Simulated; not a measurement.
# Be2Se2, r2SCAN: a self-consistent calculation at fixed positions

Program: an electronic-structure code (development build), plane waves with its own PAW datasets. The cell is strained, with displaced atoms. It was generated, and needn't be a real material.

## Input

Lengths are in Å, energies in eV and positions fractional. Keys for the starting density, mixing and convergence are left out.

```yaml
crystal:
  lattice:
    - [-2.565547, 0.067135, 2.465566]
    - [2.551409, 0.059337, 2.451428]
    - [-0.007798, 5.121196, 0.126472]
  atoms:
    - { symbol: Be, position: [0.999603, 0.970918, 0.965572] }
    - { symbol: Be, position: [0.46713, 0.480339, 0.479466] }
    - { symbol: Se, position: [0.02701, 0.533402, 0.255662] }
    - { symbol: Se, position: [0.486214, 0.014306, 0.713865] }
kpoints:
  mp_grid: { grid: [5, 5, 4], shift: [0.0, 0.0, 0.0] }
magnetization:
  spin_polarized: false
scf:
  occupations: { method: cold, width: 0.1269 }
  lower_state_search: "off"
hamiltonian:
  pseudopotentials: { kind: paw }
  xc: r2scan
basis:
  ecutwfc: 500
```

## Result

- Free energy: -11145.8606 eV per cell, -2786.4651 eV per atom (its zero depends on the PAW datasets)
- Energy extrapolated to zero smearing: -11145.8606 eV per cell
- Valence electrons: 36
- k-points at the start of the run: 51
- Spin: not polarised

Electrons near each atom are the smooth valence density's integral over a sphere (radii in Å: Be 1.31, Se 1.40). The spheres may overlap, only waves up to 11 Å⁻¹ are summed, and the values aren't ionic charges.

| Atom | Electrons |
|---|---|
| Be 1 | 2.13 |
| Be 2 | 2.65 |
| Se 3 | 15.40 |
| Se 4 | 15.43 |

Long-wave Fourier components of the smooth valence density, as the integral over the cell of the density times exp(-iG·r), in electrons:

| h k l | d, Å | Re | Im |
|---|---|---|---|
| 0 0 1 | 5.116 | -3.65 | -0.27 |
| 1 0 0 | 3.554 | -0.14 | -3.28 |
| 0 1 0 | 3.534 | 0.17 | 1.46 |
| 1 0 1 | 2.973 | 2.18 | -20.8 |
| 0 1 1 | 2.955 | 2.16 | 21.6 |
| 1 0 -1 | 2.867 | 3.86 | 21.0 |
| 0 1 -1 | 2.862 | -4.19 | -20.6 |
| 1 -1 0 | 2.558 | -18.7 | -2.19 |
| 0 0 2 | 2.558 | -17.9 | -3.37 |
| 1 1 0 | 2.456 | -17.7 | 3.69 |
| 1 -1 1 | 2.291 | 3.43 | 0.64 |
| 1 -1 -1 | 2.286 | 1.04 | -0.08 |
| 1 1 1 | 2.259 | 5.50 | -0.57 |
| 1 1 -1 | 2.172 | -0.96 | 0.21 |

This state isn't known to be the ground state.
